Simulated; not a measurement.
# Cu2Si2Dy2, PBE: a self-consistent calculation at fixed positions

Program: an electronic-structure code (development build), plane waves with its own PAW datasets. The cell is disordered. It was generated, and needn't be a real material.

## Input

Lengths are in Å, energies in eV and positions fractional. Keys for the starting density, mixing and convergence are left out.

```yaml
crystal:
  lattice:
    - [4.781494, -0.774104, 0.378796]
    - [0.408576, 6.097585, -0.404592]
    - [0.537985, 0.271087, 4.11426]
  atoms:
    - { symbol: Cu, position: [0.437824, 0.271924, 0.837978] }
    - { symbol: Cu, position: [0.021999, 0.103895, 0.674774] }
    - { symbol: Si, position: [0.249599, 0.523584, 0.512085] }
    - { symbol: Si, position: [0.165767, 0.952269, 0.144835] }
    - { symbol: Dy, position: [0.829457, 0.368001, 0.229767] }
    - { symbol: Dy, position: [0.641303, 0.733352, 0.793732] }
kpoints:
  mp_grid: { grid: [4, 3, 5], shift: [0.0, 0.5, 0.5] }
magnetization:
  spin_polarized: false
scf:
  occupations: { method: fermi_dirac }
  lower_state_search: "off"
hamiltonian:
  pseudopotentials: { kind: paw }
  xc: pbe
basis:
  ecutwfc: 420
```

## Result

- Free energy: -35726.0830 eV per cell, -5954.3472 eV per atom (its zero depends on the PAW datasets)
- Energy extrapolated to zero smearing: -35725.3433 eV per cell
- Valence electrons: 86
- k-points at the start of the run: 31
- Spin: not polarised

Electrons near each atom are the smooth valence density's integral over a sphere (radii in Å: Cu 1.40, Si 1.40, Dy 1.40). The spheres may overlap, only waves up to 11 Å⁻¹ are summed, and the values aren't ionic charges.

| Atom | Electrons |
|---|---|
| Cu 1 | 18.68 |
| Cu 2 | 18.73 |
| Si 3 | 3.33 |
| Si 4 | 3.21 |
| Dy 5 | 18.03 |
| Dy 6 | 17.96 |

Long-wave Fourier components of the smooth valence density, as its integral over the cell times exp(-iG·r), in electrons:

| h k l | d, Å | Re | Im |
|---|---|---|---|
| 0 1 0 | 6.093 | -2.14 | -22.5 |
| 1 0 0 | 4.742 | -0.11 | 13.4 |
| 0 0 1 | 4.077 | 6.34 | 26.5 |
| 1 -1 0 | 3.941 | 20.3 | -1.31 |
| 1 1 0 | 3.570 | 3.25 | -18.9 |
| 1 0 1 | 3.443 | -7.89 | -11.1 |
| 0 1 1 | 3.433 | -7.52 | 14.4 |
| 0 1 -1 | 3.346 | -4.25 | -16.8 |
| 1 -1 1 | 3.064 | -6.65 | 30.0 |
| 0 2 0 | 3.046 | -21.8 | 0.28 |
| 1 1 1 | 2.935 | -14.6 | -0.23 |
| 1 0 -1 | 2.830 | -21.6 | 14.5 |
| 1 -2 0 | 2.690 | 31.4 | 2.93 |
| 1 -1 -1 | 2.649 | 4.77 | -45.6 |

This state isn't known to be the ground state.
